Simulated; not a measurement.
# S4GeP, PBEsol: a self-consistent calculation at fixed positions

Program: an electronic-structure code (development build), plane waves with its own PAW datasets. The cell is a known structure type with other elements put in, at an estimated volume, with no exact symmetry. It was generated, and needn't be a real material.

## Input

Lengths are in Å, energies in eV and positions fractional. Keys for the starting density, mixing and convergence are left out.

```yaml
crystal:
  lattice:
    - [0.10071136, 5.64373735, -0.01222143]
    - [5.41583505, 0.10071136, 0.00062784]
    - [2.75776752, 2.88206859, -4.58507848]
  atoms:
    - { symbol: S, position: [0.365032, 0.431633, 0.740185] }
    - { symbol: S, position: [0.570485, 0.106601, 0.261412] }
    - { symbol: S, position: [0.894416, 0.824266, 0.739365] }
    - { symbol: S, position: [0.179555, 0.642191, 0.248449] }
    - { symbol: Ge, position: [0.985325, 0.996518, 0.00598] }
    - { symbol: P, position: [0.252385, 0.754023, 0.490324] }
kpoints:
  mp_grid: { grid: [4, 4, 4], shift: [0.0, 0.0, 0.0] }
magnetization:
  spin_polarized: true
scf:
  occupations: { method: fermi_dirac, width: 0.079 }
hamiltonian:
  pseudopotentials: { kind: paw }
  xc: pbesol
total_charge: 1
basis:
  ecutwfc: 420
```

## Result

- Free energy: -8539.0397 eV per cell, -1423.1733 eV per atom (its zero depends on the PAW datasets)
- Energy extrapolated to zero smearing: -8539.0394 eV per cell
- Valence electrons: 42
- k-points at the start of the run: 36
- Spin: collinear, with every site's spin moment under 0.01 μB

Electrons near each atom are the smooth valence density's integral over a sphere (radii in Å: S 1.32, Ge 1.40, P 1.39). The spheres may overlap, only waves up to 11 Å⁻¹ are summed, and the values aren't ionic charges.

| Atom | Electrons |
|---|---|
| S 1 | 5.26 |
| S 2 | 5.30 |
| S 3 | 5.31 |
| S 4 | 5.30 |
| Ge 5 | 12.69 |
| P 6 | 5.63 |

Long-wave Fourier components of the smooth valence density, as its integral over the cell times exp(-iG·r), in electrons:

| h k l | d, Å | Re | Im |
|---|---|---|---|
| 1 0 1 | 4.812 | 10.2 | 6.15 |
| 1 0 0 | 4.794 | 9.98 | -4.64 |
| 0 1 0 | 4.661 | 10.3 | 5.92 |
| 0 1 1 | 4.659 | 10.1 | -5.70 |
| 0 0 1 | 4.579 | 7.53 | -0.58 |
| 1 1 1 | 3.979 | 7.77 | 0.47 |
| 1 -1 0 | 3.837 | 7.63 | 0.69 |
| 1 1 2 | 3.008 | 11.3 | -9.24 |
| 1 1 0 | 2.999 | 11.4 | 10.6 |
| 1 -1 1 | 2.945 | 11.0 | 9.73 |
| 1 -1 -1 | 2.936 | 10.7 | -8.25 |
| 2 0 1 | 2.820 | 2.43 | 1.48 |
| 0 2 1 | 2.707 | 2.98 | 0.06 |
| 1 0 2 | 2.690 | 9.53 | 0.05 |

This state isn't known to be the ground state.
